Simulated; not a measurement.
# TeSm, r2SCAN: a self-consistent calculation at fixed positions

Program: an electronic-structure code (development build), plane waves with its own PAW datasets. The system is an isolated atom, molecule or cluster in a periodic box.

## Input

Lengths are in Å, energies in eV and positions fractional. Keys for the starting density, mixing and convergence are left out.

```yaml
crystal:
  lattice:
    - [11.016, 0.0, 0.0]
    - [0.0, 12.542755, 0.0]
    - [0.0, 0.0, 12.194416]
  atoms:
    - { symbol: Te, position: [0.645247, 0.438692, 0.479208] }
    - { symbol: Sm, position: [0.702789, 0.241411, 0.687376] }
kpoints:
  mp_grid: { grid: [1, 1, 1], shift: [0.0, 0.0, 0.0] }
magnetization:
  spin_polarized: false
scf:
  occupations: { method: fermi_dirac }
  lower_state_search: standard
hamiltonian:
  pseudopotentials: { kind: paw }
  xc: r2scan
basis:
  ecutwfc: 500
```

## Result

- Free energy: -15244.8104 eV per cell, -7622.4052 eV per atom (its zero depends on the PAW datasets)
- Energy extrapolated to zero smearing: -15244.7069 eV per cell
- Valence electrons: 32
- k-points at the start of the run: 1
- Spin: not polarised

Electrons near each atom are the smooth valence density's integral over a sphere (radii in Å: Te 1.40, Sm 1.40). The spheres may overlap, only waves up to 11 Å⁻¹ are summed, and the values aren't ionic charges.

| Atom | Electrons |
|---|---|
| Te 1 | 13.93 |
| Sm 2 | 13.63 |

Long-wave Fourier components of the smooth valence density, as its integral over the cell times exp(-iG·r), in electrons:

| h k l | d, Å | Re | Im |
|---|---|---|---|
| 0 1 0 | 12.543 | -14.0 | -20.7 |
| 0 0 1 | 12.194 | -21.5 | 11.5 |
| 1 0 0 | 11.016 | -13.9 | 26.4 |
| 0 1 1 | 8.743 | 26.0 | 13.6 |
| 0 1 -1 | 8.743 | 1.69 | 8.76 |
| 1 1 0 | 8.277 | 26.2 | -2.78 |
| 1 -1 0 | 8.277 | -9.54 | -18.0 |
| 1 0 1 | 8.174 | -0.04 | -19.6 |
| 1 0 -1 | 8.174 | 21.5 | -14.4 |
| 1 1 1 | 6.848 | -22.5 | 15.5 |
| 1 1 -1 | 6.848 | -12.2 | -4.59 |
| 1 -1 1 | 6.848 | 2.40 | 2.81 |
| 1 -1 -1 | 6.848 | -0.01 | 27.7 |
| 0 2 0 | 6.271 | -2.94 | 8.59 |

This state isn't known to be the ground state.
